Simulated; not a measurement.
# Mn2C2O6, PBE0: a self-consistent calculation at fixed positions

Program: an electronic-structure code (development build), plane waves with its own PAW datasets. The cell is strained, with displaced atoms. It was generated, and needn't be a real material.

## Input

Lengths are in Å, energies in eV and positions fractional. Keys for the starting density, mixing and convergence are left out.

```yaml
crystal:
  lattice:
    - [4.927211, 0.035637, 0.042807]
    - [-2.432743, 4.23226, -0.058307]
    - [-2.40653, 1.352299, 5.194753]
  atoms:
    - { symbol: Mn, position: [0.998412, 0.99913, 0.999728] }
    - { symbol: Mn, position: [0.508967, 0.497588, 0.504661] }
    - { symbol: C, position: [0.247434, 0.752244, 0.745459] }
    - { symbol: C, position: [0.743194, 0.250169, 0.244573] }
    - { symbol: O, position: [0.517645, 0.743982, 0.752909] }
    - { symbol: O, position: [0.252139, 0.022271, 0.746687] }
    - { symbol: O, position: [0.973709, 0.475573, 0.751638] }
    - { symbol: O, position: [0.481752, 0.249813, 0.255444] }
    - { symbol: O, position: [0.750586, 0.986773, 0.249243] }
    - { symbol: O, position: [0.019037, 0.518538, 0.248641] }
kpoints:
  mp_grid: { grid: [3, 3, 2], shift: [0, 0, 0] }
magnetization:
  spin_polarized: false
scf:
  occupations: { method: fermi_dirac }
hamiltonian:
  pseudopotentials: { kind: paw }
  xc: pbe0
basis:
  ecutwfc: 420
```

## Result

The hybrid ran on the mesh above. Its free energy and density were then corrected to a 4×5×4 mesh, by adding the change that a PBE run showed between the two meshes.

- Free energy: -11694.2220 eV per cell, -1169.4222 eV per atom (its zero depends on the PAW datasets)
- Valence electrons: 74
- k-points at the start of the run: 10
- Spin: not polarised

Electrons near each atom are the smooth valence density's integral over a sphere (radii in Å: Mn 1.40, C 1.06, O 0.95). The spheres may overlap, only waves up to 11 Å⁻¹ are summed, and the values aren't ionic charges.

| Atom | Electrons |
|---|---|
| Mn 1 | 13.94 |
| Mn 2 | 13.98 |
| C 3 | 5.37 |
| C 4 | 5.56 |
| O 5 | 5.89 |
| O 6 | 5.92 |
| O 7 | 5.85 |
| O 8 | 5.92 |
| O 9 | 5.95 |
| O 10 | 5.87 |

Long-wave Fourier components of the smooth valence density, as its integral over the cell times exp(-iG·r), in electrons:

| h k l | d, Å | Re | Im |
|---|---|---|---|
| 0 0 1 | 5.227 | -0.05 | 0.37 |
| 1 0 0 | 4.144 | -0.13 | 1.03 |
| 0 1 0 | 4.120 | -0.13 | -0.61 |
| 1 -1 -1 | 4.064 | -0.18 | 0.54 |
| 1 -1 0 | 3.764 | 10.6 | -0.98 |
| 1 0 -1 | 3.753 | 10.9 | 0.08 |
| 0 1 1 | 3.708 | 10.5 | -0.10 |
| 0 1 -1 | 2.907 | 30.4 | 0.77 |
| 1 0 1 | 2.903 | 30.6 | -0.52 |
| 1 -1 -2 | 2.843 | 30.2 | -0.20 |
| 0 0 2 | 2.614 | -8.57 | -0.52 |
| 1 -1 1 | 2.550 | 0.03 | 1.64 |
| 1 0 -2 | 2.524 | 0.23 | 0.26 |
| 0 1 2 | 2.502 | 0.20 | 0.64 |

This state isn't known to be the ground state.
